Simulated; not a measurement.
# Zn6Ge3La2, PBE: a self-consistent calculation at fixed positions

Program: an electronic-structure code (development build), plane waves with its own PAW datasets. The cell is a crystal's, with a point defect. It was generated, and needn't be a real material.

## Input

Lengths are in Å, energies in eV and positions fractional. Keys for the starting density, mixing and convergence are left out.

```yaml
crystal:
  lattice:
    - [7.834157, -0.187563, -0.078772]
    - [-4.079512, 6.865355, 0.195401]
    - [-0.042403, 0.096974, 4.15682]
  atoms:
    - { symbol: Zn, position: [0.171102, 0.989194, 0.011443] }
    - { symbol: Zn, position: [0.802489, 0.806101, 0.007955] }
    - { symbol: Zn, position: [0.008103, 0.204023, 0.014785] }
    - { symbol: Ge, position: [0.353809, 0.99488, 0.4742] }
    - { symbol: Ge, position: [0.634128, 0.632237, 0.529094] }
    - { symbol: La, position: [0.00541, 0.397672, 0.508182] }
    - { symbol: Ge, position: [0.306909, 0.65502, 0.009996] }
    - { symbol: La, position: [0.649067, 0.32764, 0.022723] }
    - { symbol: Zn, position: [0.71792, 0.024676, 0.465774] }
    - { symbol: Zn, position: [0.285181, 0.297867, 0.520556] }
    - { symbol: Zn, position: [0.988509, 0.708542, 0.529826] }
kpoints:
  mp_grid: { grid: [3, 3, 4], shift: [0.0, 0.5, 0.5] }
magnetization:
  spin_polarized: false
scf:
  occupations: { method: fermi_dirac }
  lower_state_search: "off"
hamiltonian:
  pseudopotentials: { kind: paw }
  xc: pbe
basis:
  ecutwfc: 420
```

## Result

- Free energy: -45296.8133 eV per cell, -4117.8921 eV per atom (its zero depends on the PAW datasets)
- Energy extrapolated to zero smearing: -45296.7099 eV per cell
- Valence electrons: 136
- k-points at the start of the run: 18
- Spin: not polarised

Electrons near each atom are the smooth valence density's integral over a sphere (radii in Å: Zn 1.40, Ge 1.40, La 1.40). The spheres may overlap, only waves up to 11 Å⁻¹ are summed, and the values aren't ionic charges.

| Atom | Electrons |
|---|---|
| Zn 1 | 11.42 |
| Zn 2 | 11.40 |
| Zn 3 | 11.54 |
| Ge 4 | 13.00 |
| Ge 5 | 13.03 |
| La 6 | 8.74 |
| Ge 7 | 12.56 |
| La 8 | 8.28 |
| Zn 9 | 11.26 |
| Zn 10 | 11.26 |
| Zn 11 | 11.42 |

Long-wave Fourier components of the smooth valence density, as its integral over the cell times exp(-iG·r), in electrons:

| h k l | d, Å | Re | Im |
|---|---|---|---|
| 1 -1 0 | 6.917 | 11.0 | -0.96 |
| 0 1 0 | 6.760 | 8.58 | 6.39 |
| 1 0 0 | 6.639 | 9.07 | -4.90 |
| 0 0 1 | 4.153 | -10.8 | -2.15 |
| 1 -2 0 | 3.988 | -14.3 | -12.7 |
| 2 -1 0 | 3.913 | -7.71 | 13.2 |
| 1 1 0 | 3.828 | -7.85 | -7.80 |
| 1 -1 -1 | 3.625 | 1.72 | 5.02 |
| 0 1 1 | 3.613 | 1.06 | -5.19 |
| 1 0 1 | 3.531 | 12.6 | -4.25 |
| 1 0 -1 | 3.510 | 12.7 | -6.67 |
| 1 -1 1 | 3.499 | 5.69 | 13.2 |
| 0 1 -1 | 3.469 | 5.93 | 7.44 |
| 2 -2 0 | 3.458 | -7.43 | -2.79 |

This state isn't known to be the ground state.
